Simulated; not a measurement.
# AuMnSb, r2SCAN: a self-consistent calculation at fixed positions

Program: an electronic-structure code (development build), plane waves with its own PAW datasets. The cell is a known structure type with other elements put in, at an estimated volume. It was generated, and needn't be a real material.

## Input

Lengths are in Å, energies in eV and positions fractional. Keys for the starting density, mixing and convergence are left out.

```yaml
crystal:
  lattice:
    - [0.0, 3.181355, 3.181355]
    - [3.181355, 0.0, 3.181355]
    - [3.181355, 3.181355, 0.0]
  atoms:
    - { symbol: Au, position: [0.25, 0.25, 0.25] }
    - { symbol: Mn, position: [0.0, 0.0, 0.0] }
    - { symbol: Sb, position: [0.5, 0.5, 0.5] }
kpoints:
  mp_grid: { grid: [5, 5, 5], shift: [0.0, 0.0, 0.0] }
magnetization:
  spin_polarized: false
scf:
  occupations: { method: fermi_dirac, width: 0.1201 }
  lower_state_search: "off"
hamiltonian:
  pseudopotentials: { kind: paw }
  xc: r2scan
basis:
  ecutwfc: 500
```

## Result

- Free energy: -23563.6047 eV per cell, -7854.5349 eV per atom (its zero depends on the PAW datasets)
- Energy extrapolated to zero smearing: -23563.4094 eV per cell
- Valence electrons: 49
- k-points at the start of the run: 10
- Spin: not polarised

Electrons near each atom are the smooth valence density's integral over a sphere (radii in Å: Au 1.40, Mn 1.40, Sb 1.40). The spheres may overlap, only waves up to 11 Å⁻¹ are summed, and the values aren't ionic charges.

| Atom | Electrons |
|---|---|
| Au 1 | 18.04 |
| Mn 2 | 14.11 |
| Sb 3 | 13.09 |

Long-wave Fourier components of the smooth valence density, as its integral over the cell times exp(-iG·r), in electrons:

| h k l | d, Å | Re | Im |
|---|---|---|---|
| 0 0 1 | 3.674 | 1.33 | -13.6 |
| 0 1 0 | 3.674 | 1.33 | -13.6 |
| 1 0 0 | 3.674 | 1.33 | -13.6 |
| 1 1 1 | 3.674 | 1.33 | 13.6 |
| 0 1 1 | 3.181 | 7.72 | 0.00 |
| 1 0 1 | 3.181 | 7.72 | 0.00 |
| 1 1 0 | 3.181 | 7.72 | 0.00 |
| 0 1 -1 | 2.250 | 23.5 | 0.00 |
| 1 0 -1 | 2.250 | 23.5 | 0.00 |
| 1 1 2 | 2.250 | 23.5 | 0.00 |
| 1 2 1 | 2.250 | 23.5 | 0.00 |
| 1 -1 0 | 2.250 | 23.5 | 0.00 |
| 2 1 1 | 2.250 | 23.5 | 0.00 |
| 0 1 2 | 1.918 | 1.70 | 6.44 |

This state isn't known to be the ground state.
